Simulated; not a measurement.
# Ir6Hf2B8, a composed functional: a self-consistent calculation at fixed positions

Program: an electronic-structure code (development build), plane waves with its own PAW datasets. The cell is disordered. It was generated, and needn't be a real material.

## Input

Lengths are in Å, energies in eV and positions fractional. Keys for the starting density, mixing and convergence are left out.

```yaml
crystal:
  lattice:
    - [5.293705, -0.082232, -1.648995]
    - [-0.976042, 5.11166, -1.029751]
    - [4.328577, 3.563995, 4.549075]
  atoms:
    - { symbol: Ir, position: [0.837585, 0.482527, 0.596059] }
    - { symbol: Ir, position: [0.5771, 0.62308, 0.93991] }
    - { symbol: Ir, position: [0.263865, 0.359933, 0.303867] }
    - { symbol: Ir, position: [0.587043, 0.082794, 0.30416] }
    - { symbol: Ir, position: [0.97892, 0.817762, 0.251101] }
    - { symbol: Ir, position: [0.043294, 0.504511, 0.837633] }
    - { symbol: Hf, position: [0.488324, 0.105266, 0.958859] }
    - { symbol: Hf, position: [0.010042, 0.013973, 0.685888] }
    - { symbol: B, position: [0.867744, 0.356673, 0.334166] }
    - { symbol: B, position: [0.316427, 0.753614, 0.31945] }
    - { symbol: B, position: [0.642079, 0.807381, 0.619672] }
    - { symbol: B, position: [0.087225, 0.236304, 0.111592] }
    - { symbol: B, position: [0.88048, 0.060925, 0.018586] }
    - { symbol: B, position: [0.446169, 0.301385, 0.525124] }
    - { symbol: B, position: [0.777464, 0.549263, 0.141751] }
    - { symbol: B, position: [0.156766, 0.585521, 0.067827] }
kpoints:
  mp_grid: { grid: [4, 4, 3], shift: [0.5, 0.0, 0.0] }
magnetization:
  spin_polarized: false
scf:
  occupations: { method: fermi_dirac, width: 0.0468 }
  lower_state_search: "off"
hamiltonian:
  pseudopotentials: { kind: paw }
  xc: { exchange: { rpw86: 0.54, rpbe: 0.46 }, correlation: lda }
basis:
  ecutwfc: 420
```

## Result

- Free energy: -105420.4312 eV per cell, -6588.7769 eV per atom (its zero depends on the PAW datasets)
- Energy extrapolated to zero smearing: -105420.4087 eV per cell
- Valence electrons: 178
- k-points at the start of the run: 24
- Spin: not polarised

Electrons near each atom are the smooth valence density's integral over a sphere (radii in Å: Ir 1.40, Hf 1.40, B 1.15). The spheres may overlap, only waves up to 11 Å⁻¹ are summed, and the values aren't ionic charges.

| Atom | Electrons |
|---|---|
| Ir 1 | 16.61 |
| Ir 2 | 16.73 |
| Ir 3 | 16.88 |
| Ir 4 | 16.67 |
| Ir 5 | 16.76 |
| Ir 6 | 16.46 |
| Hf 7 | 24.33 |
| Hf 8 | 24.38 |
| B 9 | 3.60 |
| B 10 | 3.04 |
| B 11 | 2.76 |
| B 12 | 3.58 |
| B 13 | 3.32 |
| B 14 | 2.83 |
| B 15 | 3.24 |
| B 16 | 3.68 |

Long-wave Fourier components of the smooth valence density, as its integral over the cell times exp(-iG·r), in electrons:

| h k l | d, Å | Re | Im |
|---|---|---|---|
| 0 0 1 | 6.336 | 14.5 | 3.96 |
| 1 0 1 | 5.110 | -38.7 | 15.6 |
| 0 1 0 | 4.983 | 7.75 | -12.7 |
| 1 0 0 | 4.972 | 11.3 | 8.12 |
| 0 1 1 | 4.716 | -0.81 | -0.25 |
| 1 -1 0 | 4.063 | 0.76 | -16.3 |
| 1 1 1 | 3.570 | 15.7 | 16.0 |
| 1 -1 1 | 3.566 | -9.32 | 3.28 |
| 0 1 -1 | 3.422 | 3.89 | 4.37 |
| 1 0 2 | 3.410 | -29.7 | -22.1 |
| 1 -1 -1 | 3.291 | -11.2 | -4.68 |
| 1 0 -1 | 3.290 | -17.0 | -20.6 |
| 0 1 2 | 3.171 | -3.52 | -13.4 |
| 0 0 2 | 3.168 | -14.6 | 11.9 |

This state isn't known to be the ground state.
